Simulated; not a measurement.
# Y3Co9, a composed functional: a self-consistent calculation at fixed positions

Program: an electronic-structure code (development build), plane waves with its own PAW datasets. The cell matches entry 1539690 of the Crystallography Open Database, at 1.007 times its volume per atom.

## Input

Lengths are in Å, energies in eV and positions fractional. Keys for the starting density, mixing and convergence are left out.

```yaml
crystal:
  lattice:
    - [2.51472168, 1.45187889, 8.14718502]
    - [-2.51472168, 1.45187889, 8.14718502]
    - [0.0, -2.90374776, 8.14718502]
  atoms:
    - { symbol: "Y", position: [0.14, 0.14, 0.14] }
    - { symbol: "Y", position: [0.86, 0.86, 0.86] }
    - { symbol: "Y", position: [0.0, 0.0, 0.0] }
    - { symbol: Co, position: [0.5, 0.5, 0.5] }
    - { symbol: Co, position: [0.335, 0.335, 0.335] }
    - { symbol: Co, position: [0.665, 0.665, 0.665] }
    - { symbol: Co, position: [0.582, 0.082, 0.582] }
    - { symbol: Co, position: [0.582, 0.582, 0.082] }
    - { symbol: Co, position: [0.082, 0.582, 0.582] }
    - { symbol: Co, position: [0.418, 0.918, 0.418] }
    - { symbol: Co, position: [0.918, 0.418, 0.418] }
    - { symbol: Co, position: [0.418, 0.418, 0.918] }
kpoints:
  mp_grid: { grid: [4, 4, 4], shift: [0.5, 0.5, 0.5] }
magnetization:
  spin_polarized: false
scf:
  occupations: { method: fermi_dirac, width: 0.0603 }
  lower_state_search: "off"
hamiltonian:
  pseudopotentials: { kind: paw }
  xc: { exchange: r2scan, correlation: pbesol }
basis:
  ecutwfc: 500
```

## Result

- Free energy: -57818.6616 eV per cell, -4818.2218 eV per atom (its zero depends on the PAW datasets)
- Energy extrapolated to zero smearing: -57818.5275 eV per cell
- Valence electrons: 186
- k-points at the start of the run: 10
- Spin: not polarised

Electrons near each atom are the smooth valence density's integral over a sphere (radii in Å: Y 1.40, Co 1.39). The spheres may overlap, only waves up to 11 Å⁻¹ are summed, and the values aren't ionic charges.

| Atom | Electrons |
|---|---|
| Y 1 | 8.97 |
| Y 2 | 8.97 |
| Y 3 | 8.93 |
| Co 4 | 16.85 |
| Co 5 | 16.80 |
| Co 6 | 16.80 |
| Co 7 | 16.84 |
| Co 8 | 16.84 |
| Co 9 | 16.84 |
| Co 10 | 16.84 |
| Co 11 | 16.84 |
| Co 12 | 16.84 |

Long-wave Fourier components of the smooth valence density, as its integral over the cell times exp(-iG·r), in electrons:

| h k l | d, Å | Re | Im |
|---|---|---|---|
| 1 1 1 | 8.147 | 11.3 | 0.00 |
| 0 0 1 | 4.288 | -38.1 | 0.00 |
| 0 1 0 | 4.288 | -38.1 | 0.00 |
| 1 0 0 | 4.288 | -38.1 | 0.00 |
| 0 1 1 | 4.103 | -9.86 | 0.00 |
| 1 0 1 | 4.103 | -9.86 | 0.00 |
| 1 1 0 | 4.103 | -9.86 | 0.00 |
| 2 2 2 | 4.074 | -28.3 | 0.00 |
| 1 1 2 | 3.547 | 6.50 | 0.00 |
| 1 2 1 | 3.547 | 6.50 | 0.00 |
| 2 1 1 | 3.547 | 6.50 | 0.00 |
| 1 2 2 | 3.252 | -0.72 | 0.00 |
| 2 1 2 | 3.252 | -0.72 | 0.00 |
| 2 2 1 | 3.252 | -0.72 | 0.00 |

This state isn't known to be the ground state.
